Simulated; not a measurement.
# HoPt2, PBE: a self-consistent calculation at fixed positions

Program: an electronic-structure code (development build), plane waves with its own PAW datasets. The cell is a crystal's, with a point defect. It was generated, and needn't be a real material.

## Input

Lengths are in Å, energies in eV and positions fractional. Keys for the starting density, mixing and convergence are left out.

```yaml
crystal:
  lattice:
    - [4.162635, 0.019559, -0.000428]
    - [0.019559, 4.114753, 0.010182]
    - [-0.000428, 0.010182, 4.111551]
  atoms:
    - { symbol: Ho, position: [0.947132, 0.019935, 0.001999] }
    - { symbol: Pt, position: [0.472102, 0.042992, 0.498955] }
    - { symbol: Pt, position: [0.503264, 0.497666, 0.896729] }
kpoints:
  mp_grid: { grid: [4, 5, 5], shift: [0.0, 0.5, 0.5] }
magnetization:
  spin_polarized: false
scf:
  occupations: { method: fermi_dirac }
  lower_state_search: "off"
hamiltonian:
  pseudopotentials: { kind: paw }
  xc: pbe
basis:
  ecutwfc: 420
```

## Result

- Free energy: -36364.4553 eV per cell, -12121.4851 eV per atom (its zero depends on the PAW datasets)
- Energy extrapolated to zero smearing: -36364.0809 eV per cell
- Valence electrons: 57
- k-points at the start of the run: 51
- Spin: not polarised

Electrons near each atom are the smooth valence density's integral over a sphere (radii in Å: Ho 1.40, Pt 1.40). The spheres may overlap, only waves up to 11 Å⁻¹ are summed, and the values aren't ionic charges.

| Atom | Electrons |
|---|---|
| Ho 1 | 19.02 |
| Pt 2 | 16.99 |
| Pt 3 | 16.98 |

Long-wave Fourier components of the smooth valence density, as its integral over the cell times exp(-iG·r), in electrons:

| h k l | d, Å | Re | Im |
|---|---|---|---|
| 1 0 0 | 4.162 | -11.9 | 3.22 |
| 0 1 0 | 4.115 | 15.5 | -5.86 |
| 0 0 1 | 4.112 | 13.4 | 7.92 |
| 1 1 0 | 2.940 | 13.1 | 3.70 |
| 1 0 -1 | 2.925 | 14.7 | 12.9 |
| 1 0 1 | 2.925 | 14.4 | -0.09 |
| 0 1 1 | 2.916 | -5.28 | -5.59 |
| 1 -1 0 | 2.913 | 12.9 | 0.93 |
| 0 1 -1 | 2.901 | -5.34 | 7.54 |
| 1 1 1 | 2.395 | 26.3 | 6.46 |
| 1 1 -1 | 2.388 | 26.0 | -3.48 |
| 1 -1 -1 | 2.381 | 24.1 | 3.38 |
| 1 -1 1 | 2.373 | 24.4 | 13.2 |
| 2 0 0 | 2.081 | 20.7 | 8.03 |

This state isn't known to be the ground state.
